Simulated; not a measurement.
# La2C4I2, r2SCAN: a self-consistent calculation at fixed positions

Program: an electronic-structure code (development build), plane waves with its own PAW datasets. The cell is a known structure type with other elements put in, at an estimated volume. It was generated, and needn't be a real material.

## Input

Lengths are in Å, energies in eV and positions fractional. Keys for the starting density, mixing and convergence are left out.

```yaml
crystal:
  lattice:
    - [2.189226, 3.791848, 0.0]
    - [-2.189226, 3.791848, 0.0]
    - [0.0, 0.0, 11.934307]
  atoms:
    - { symbol: La, position: [0.0, 0.0, 0.1867] }
    - { symbol: La, position: [0.0, 0.0, 0.8133] }
    - { symbol: C, position: [0.3333, 0.3334, 0.9935] }
    - { symbol: C, position: [0.6667, 0.6666, 0.0065] }
    - { symbol: C, position: [0.3333, 0.3334, 0.3593] }
    - { symbol: C, position: [0.6667, 0.6666, 0.6407] }
    - { symbol: I, position: [0.3333, 0.3334, 0.583] }
    - { symbol: I, position: [0.6667, 0.6666, 0.417] }
kpoints:
  mp_grid: { grid: [5, 5, 2], shift: [0.0, 0.0, 0.5] }
magnetization:
  spin_polarized: false
scf:
  occupations: { method: gaussian, width: 0.0918 }
  lower_state_search: "off"
hamiltonian:
  pseudopotentials: { kind: paw }
  xc: r2scan
basis:
  ecutwfc: 500
```

## Result

- Free energy: -28575.7955 eV per cell, -3571.9744 eV per atom (its zero depends on the PAW datasets)
- Energy extrapolated to zero smearing: -28575.7785 eV per cell
- Valence electrons: 72
- k-points at the start of the run: 15
- Spin: not polarised

Electrons near each atom are the smooth valence density's integral over a sphere (radii in Å: La 1.40, C 1.06, I 1.40). The spheres may overlap, only waves up to 11 Å⁻¹ are summed, and the values aren't ionic charges.

| Atom | Electrons |
|---|---|
| La 1 | 7.97 |
| La 2 | 7.97 |
| C 3 | 3.06 |
| C 4 | 3.06 |
| C 5 | 3.22 |
| C 6 | 3.22 |
| I 7 | 15.02 |
| I 8 | 15.02 |

Long-wave Fourier components of the smooth valence density, as its integral over the cell times exp(-iG·r), in electrons:

| h k l | d, Å | Re | Im |
|---|---|---|---|
| 0 0 1 | 11.934 | -17.6 | 0.00 |
| 0 0 2 | 5.967 | 9.13 | 0.00 |
| 0 0 3 | 3.978 | 0.17 | 0.00 |
| 0 1 0 | 3.792 | -6.85 | 0.00 |
| 1 0 0 | 3.792 | -6.83 | 0.00 |
| 1 1 0 | 3.792 | -6.83 | 0.00 |
| 0 1 1 | 3.614 | 19.4 | 0.00 |
| 0 1 -1 | 3.614 | 6.45 | 0.00 |
| 1 0 1 | 3.614 | 19.4 | 0.00 |
| 1 0 -1 | 3.614 | 6.44 | 0.00 |
| 1 1 1 | 3.614 | 6.44 | 0.00 |
| 1 1 -1 | 3.614 | 19.4 | 0.00 |
| 0 1 2 | 3.200 | -24.7 | 0.00 |
| 0 1 -2 | 3.200 | -1.92 | 0.00 |

This state isn't known to be the ground state.
